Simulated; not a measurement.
# Cs2La2Zn2F6, r2SCAN: a self-consistent calculation at fixed positions

Program: an electronic-structure code (development build), plane waves with its own PAW datasets. The cell is a known structure type with other elements put in, at an estimated volume, with no exact symmetry. It was generated, and needn't be a real material.

## Input

Lengths are in Å, energies in eV and positions fractional. Keys for the starting density, mixing and convergence are left out.

```yaml
crystal:
  lattice:
    - [3.85903999, 0.00559662, 0.01446976]
    - [1.9192683, -7.13071622, -0.00703177]
    - [-0.03854962, -0.02074771, -10.50796045]
  atoms:
    - { symbol: Cs, position: [0.783575, 0.531903, 0.72034] }
    - { symbol: Cs, position: [0.251187, 0.444878, 0.238496] }
    - { symbol: La, position: [0.994123, 0.978421, 0.008718] }
    - { symbol: La, position: [0.984053, 0.023625, 0.491676] }
    - { symbol: Zn, position: [0.418191, 0.145629, 0.744382] }
    - { symbol: Zn, position: [0.512079, 0.928328, 0.226716] }
    - { symbol: F, position: [0.352383, 0.290682, 0.945531] }
    - { symbol: F, position: [0.628407, 0.755446, 0.440464] }
    - { symbol: F, position: [0.634402, 0.776234, 0.030403] }
    - { symbol: F, position: [0.372776, 0.251626, 0.551337] }
    - { symbol: F, position: [0.016863, 0.913699, 0.745378] }
    - { symbol: F, position: [0.933035, 0.097563, 0.221214] }
kpoints:
  mp_grid: { grid: [5, 3, 2], shift: [0.0, 0.0, 0.0] }
magnetization:
  spin_polarized: false
scf:
  occupations: { method: methfessel_paxton, width: 0.0281 }
  lower_state_search: "off"
hamiltonian:
  pseudopotentials: { kind: paw }
  xc: r2scan
basis:
  ecutwfc: 500
```

## Result

- Free energy: -35420.1437 eV per cell, -2951.6786 eV per atom (its zero depends on the PAW datasets)
- Energy extrapolated to zero smearing: -35420.1435 eV per cell
- Valence electrons: 106
- k-points at the start of the run: 16
- Spin: not polarised

Electrons near each atom are the smooth valence density's integral over a sphere (radii in Å: Cs 1.40, La 1.40, Zn 1.40, F 0.96). The spheres may overlap, only waves up to 11 Å⁻¹ are summed, and the values aren't ionic charges.

| Atom | Electrons |
|---|---|
| Cs 1 | 6.69 |
| Cs 2 | 6.67 |
| La 3 | 8.16 |
| La 4 | 8.08 |
| Zn 5 | 11.10 |
| Zn 6 | 11.19 |
| F 7 | 6.66 |
| F 8 | 6.67 |
| F 9 | 6.74 |
| F 10 | 6.72 |
| F 11 | 6.68 |
| F 12 | 6.73 |

Long-wave Fourier components of the smooth valence density, as its integral over the cell times exp(-iG·r), in electrons:

| h k l | d, Å | Re | Im |
|---|---|---|---|
| 0 0 1 | 10.508 | 1.73 | -0.29 |
| 0 1 0 | 7.133 | 31.6 | -5.36 |
| 0 1 1 | 5.913 | 12.6 | -2.23 |
| 0 1 -1 | 5.891 | -8.59 | 7.01 |
| 0 0 2 | 5.254 | -8.80 | -7.24 |
| 0 1 2 | 4.238 | -5.52 | 1.09 |
| 0 1 -2 | 4.222 | -1.70 | 8.95 |
| 1 0 0 | 3.728 | -10.8 | -1.82 |
| 1 1 0 | 3.722 | -16.5 | 4.15 |
| 0 2 0 | 3.567 | 2.10 | 4.19 |
| 1 0 -1 | 3.522 | -5.57 | -2.54 |
| 1 1 -1 | 3.515 | 7.97 | 3.19 |
| 1 0 1 | 3.504 | 6.01 | 1.13 |
| 0 0 3 | 3.503 | -2.10 | -1.56 |

This state isn't known to be the ground state.
